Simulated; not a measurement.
# Tl2CdGeSe4, r2SCAN: a self-consistent calculation at fixed positions

Program: an electronic-structure code (development build), plane waves with its own PAW datasets. The cell is a known structure type with other elements put in, then strained and with its atoms displaced. It was generated, and needn't be a real material.

## Input

Lengths are in Å, energies in eV and positions fractional. Keys for the starting density, mixing and convergence are left out.

```yaml
crystal:
  lattice:
    - [-3.959653, 3.931932, 3.359125]
    - [3.938492, -3.933311, 3.335696]
    - [3.966436, 3.940095, -3.360759]
  atoms:
    - { symbol: Tl, position: [0.503491, 0.00269, 0.498447] }
    - { symbol: Tl, position: [0.986572, 0.475263, 0.501943] }
    - { symbol: Cd, position: [0.488728, 0.482997, 0.961691] }
    - { symbol: Ge, position: [0.993353, 0.989347, 0.9933] }
    - { symbol: Se, position: [0.946387, 0.928579, 0.334888] }
    - { symbol: Se, position: [0.047995, 0.415637, 0.986729] }
    - { symbol: Se, position: [0.560663, 0.5772, 0.641625] }
    - { symbol: Se, position: [0.387023, 0.035308, 0.988736] }
kpoints:
  mp_grid: { grid: [4, 4, 3], shift: [0.0, 0.0, 0.5] }
magnetization:
  spin_polarized: false
scf:
  occupations: { method: fermi_dirac }
  lower_state_search: "off"
hamiltonian:
  pseudopotentials: { kind: paw }
  xc: r2scan
basis:
  ecutwfc: 500
```

## Result

- Free energy: -57404.3005 eV per cell, -7175.5376 eV per atom (its zero depends on the PAW datasets)
- Energy extrapolated to zero smearing: -57404.2976 eV per cell
- Valence electrons: 124
- k-points at the start of the run: 26
- Spin: not polarised

Electrons near each atom are the smooth valence density's integral over a sphere (radii in Å: Tl 1.40, Cd 1.40, Ge 1.40, Se 1.40). The spheres may overlap, only waves up to 11 Å⁻¹ are summed, and the values aren't ionic charges.

| Atom | Electrons |
|---|---|
| Tl 1 | 11.18 |
| Tl 2 | 11.18 |
| Cd 3 | 18.77 |
| Ge 4 | 12.80 |
| Se 5 | 15.01 |
| Se 6 | 14.94 |
| Se 7 | 15.06 |
| Se 8 | 14.99 |

Long-wave Fourier components of the smooth valence density, as its integral over the cell times exp(-iG·r), in electrons:

| h k l | d, Å | Re | Im |
|---|---|---|---|
| 0 0 1 | 5.583 | 20.2 | 5.67 |
| 1 -1 0 | 5.573 | 18.8 | -1.14 |
| 1 0 -1 | 5.125 | -1.68 | 3.79 |
| 0 1 -1 | 5.101 | -3.24 | 7.69 |
| 1 0 0 | 5.099 | -2.27 | -3.04 |
| 0 1 0 | 5.093 | -3.24 | -0.37 |
| 1 -1 -1 | 3.952 | 15.5 | -4.26 |
| 1 -1 1 | 3.936 | 11.1 | -0.51 |
| 1 1 -1 | 3.347 | -5.68 | -2.48 |
| 1 0 -2 | 3.133 | -6.19 | -27.0 |
| 2 -1 -1 | 3.129 | -6.16 | 39.3 |
| 0 1 -2 | 3.124 | -6.64 | -26.6 |
| 2 -1 0 | 3.119 | -9.43 | 26.2 |
| 0 1 1 | 3.118 | -0.18 | -32.8 |

This state isn't known to be the ground state.
